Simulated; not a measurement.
# PdCs2Cl6, r2SCAN: a self-consistent calculation at fixed positions

Program: an electronic-structure code (development build), plane waves with its own PAW datasets. The cell is a known structure type with other elements put in, at an estimated volume. It was generated, and needn't be a real material.

## Input

Lengths are in Å, energies in eV and positions fractional. Keys for the starting density, mixing and convergence are left out.

```yaml
crystal:
  lattice:
    - [0.0, 4.852641, 4.852641]
    - [4.852641, 0.0, 4.852641]
    - [4.852641, 4.852641, 0.0]
  atoms:
    - { symbol: Pd, position: [0.0, 0.0, 0.0] }
    - { symbol: Cs, position: [0.25, 0.25, 0.25] }
    - { symbol: Cs, position: [0.75, 0.75, 0.75] }
    - { symbol: Cl, position: [0.75, 0.25, 0.25] }
    - { symbol: Cl, position: [0.25, 0.75, 0.25] }
    - { symbol: Cl, position: [0.25, 0.75, 0.75] }
    - { symbol: Cl, position: [0.75, 0.25, 0.75] }
    - { symbol: Cl, position: [0.25, 0.25, 0.75] }
    - { symbol: Cl, position: [0.75, 0.75, 0.25] }
kpoints:
  mp_grid: { grid: [3, 3, 3], shift: [0.0, 0.0, 0.0] }
magnetization:
  spin_polarized: false
scf:
  occupations: { method: fermi_dirac, width: 0.0287 }
  lower_state_search: "off"
hamiltonian:
  pseudopotentials: { kind: paw }
  xc: r2scan
basis:
  ecutwfc: 500
```

## Result

- Free energy: -24871.0063 eV per cell, -2763.4451 eV per atom (its zero depends on the PAW datasets)
- Energy extrapolated to zero smearing: -24871.0063 eV per cell
- Valence electrons: 78
- k-points at the start of the run: 4
- Spin: not polarised

Electrons near each atom are the smooth valence density's integral over a sphere (radii in Å: Pd 1.40, Cs 1.40, Cl 1.28). The spheres may overlap, only waves up to 11 Å⁻¹ are summed, and the values aren't ionic charges.

| Atom | Electrons |
|---|---|
| Pd 1 | 17.15 |
| Cs 2 | 6.72 |
| Cs 3 | 6.72 |
| Cl 4 | 6.17 |
| Cl 5 | 6.17 |
| Cl 6 | 6.17 |
| Cl 7 | 6.17 |
| Cl 8 | 6.17 |
| Cl 9 | 6.17 |

Long-wave Fourier components of the smooth valence density, as its integral over the cell times exp(-iG·r), in electrons:

| h k l | d, Å | Re | Im |
|---|---|---|---|
| 0 0 1 | 5.603 | 15.5 | 0.00 |
| 0 1 0 | 5.603 | 15.5 | 0.00 |
| 1 0 0 | 5.603 | 15.5 | 0.00 |
| 1 1 1 | 5.603 | 15.5 | 0.00 |
| 0 1 1 | 4.853 | 14.1 | 0.00 |
| 1 0 1 | 4.853 | 14.1 | 0.00 |
| 1 1 0 | 4.853 | 14.1 | 0.00 |
| 0 1 -1 | 3.431 | 11.7 | 0.00 |
| 1 0 -1 | 3.431 | 11.7 | 0.00 |
| 1 1 2 | 3.431 | 11.7 | 0.00 |
| 1 2 1 | 3.431 | 11.7 | 0.00 |
| 1 -1 0 | 3.431 | 11.7 | 0.00 |
| 2 1 1 | 3.431 | 11.7 | 0.00 |
| 0 1 2 | 2.926 | 11.3 | 0.00 |

This state isn't known to be the ground state.
